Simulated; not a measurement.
# Hg4Ag4Br4S4, RPBE: a self-consistent calculation at fixed positions

Program: an electronic-structure code (development build), plane waves with its own PAW datasets. The cell is a known structure type with other elements put in, at an estimated volume. It was generated, and needn't be a real material.

## Input

Lengths are in Å, energies in eV and positions fractional. Keys for the starting density, mixing and convergence are left out.

```yaml
crystal:
  lattice:
    - [8.967892, 0.0, 0.0]
    - [4.483946, -9.146392, 0.0]
    - [0.0, 0.0, -4.59167]
  atoms:
    - { symbol: Hg, position: [0.7382, 0.0, 0.5] }
    - { symbol: Hg, position: [0.2618, 0.0, 0.5] }
    - { symbol: Hg, position: [0.8529, 0.2942, 0.5] }
    - { symbol: Hg, position: [0.1471, 0.7058, 0.5] }
    - { symbol: Ag, position: [0.5736, 0.2794, 0.0] }
    - { symbol: Ag, position: [0.4264, 0.7206, 0.0] }
    - { symbol: Ag, position: [0.853, 0.7206, 0.0] }
    - { symbol: Ag, position: [0.147, 0.2794, 0.0] }
    - { symbol: Br, position: [0.7525, 0.495, 0.0] }
    - { symbol: Br, position: [0.2475, 0.505, 0.0] }
    - { symbol: Br, position: [0.5, 0.0, 0.0] }
    - { symbol: Br, position: [0.0, 0.0, 0.0] }
    - { symbol: S, position: [0.6078, 0.2586, 0.5] }
    - { symbol: S, position: [0.3922, 0.7414, 0.5] }
    - { symbol: S, position: [0.8664, 0.7414, 0.5] }
    - { symbol: S, position: [0.1336, 0.2586, 0.5] }
kpoints:
  mp_grid: { grid: [3, 2, 4], shift: [0.5, 0.5, 0.0] }
magnetization:
  spin_polarized: false
scf:
  occupations: { method: fermi_dirac }
  lower_state_search: "off"
hamiltonian:
  pseudopotentials: { kind: paw }
  xc: rpbe
basis:
  ecutwfc: 420
```

## Result

- Free energy: -100488.5319 eV per cell, -6280.5332 eV per atom (its zero depends on the PAW datasets)
- Energy extrapolated to zero smearing: -100488.5317 eV per cell
- Valence electrons: 208
- k-points at the start of the run: 9
- Spin: not polarised

Electrons near each atom are the smooth valence density's integral over a sphere (radii in Å: Hg 1.40, Ag 1.40, Br 1.40, S 1.32). The spheres may overlap, only waves up to 11 Å⁻¹ are summed, and the values aren't ionic charges.

| Atom | Electrons |
|---|---|
| Hg 1 | 18.65 |
| Hg 2 | 18.65 |
| Hg 3 | 18.65 |
| Hg 4 | 18.65 |
| Ag 5 | 18.18 |
| Ag 6 | 18.18 |
| Ag 7 | 18.18 |
| Ag 8 | 18.18 |
| Br 9 | 6.12 |
| Br 10 | 6.12 |
| Br 11 | 6.08 |
| Br 12 | 6.06 |
| S 13 | 5.63 |
| S 14 | 5.63 |
| S 15 | 5.63 |
| S 16 | 5.63 |

Long-wave Fourier components of the smooth valence density, as its integral over the cell times exp(-iG·r), in electrons:

| h k l | d, Å | Re | Im |
|---|---|---|---|
| 0 1 0 | 9.146 | 12.9 | 0.00 |
| 1 0 0 | 8.052 | 8.22 | 0.00 |
| 1 1 0 | 8.052 | 8.22 | 0.00 |
| 1 2 0 | 5.042 | -19.8 | 0.00 |
| 1 -1 0 | 5.042 | -19.8 | 0.00 |
| 0 0 1 | 4.592 | 1.49 | 0.00 |
| 0 2 0 | 4.573 | -51.1 | 0.00 |
| 2 1 0 | 4.484 | -52.7 | 0.00 |
| 0 1 1 | 4.104 | -32.3 | 0.00 |
| 0 1 -1 | 4.104 | -32.3 | 0.00 |
| 2 0 0 | 4.026 | -27.5 | 0.00 |
| 2 2 0 | 4.026 | -27.5 | 0.00 |
| 1 0 1 | 3.989 | -23.6 | 0.00 |
| 1 0 -1 | 3.989 | -23.6 | 0.00 |

This state isn't known to be the ground state.
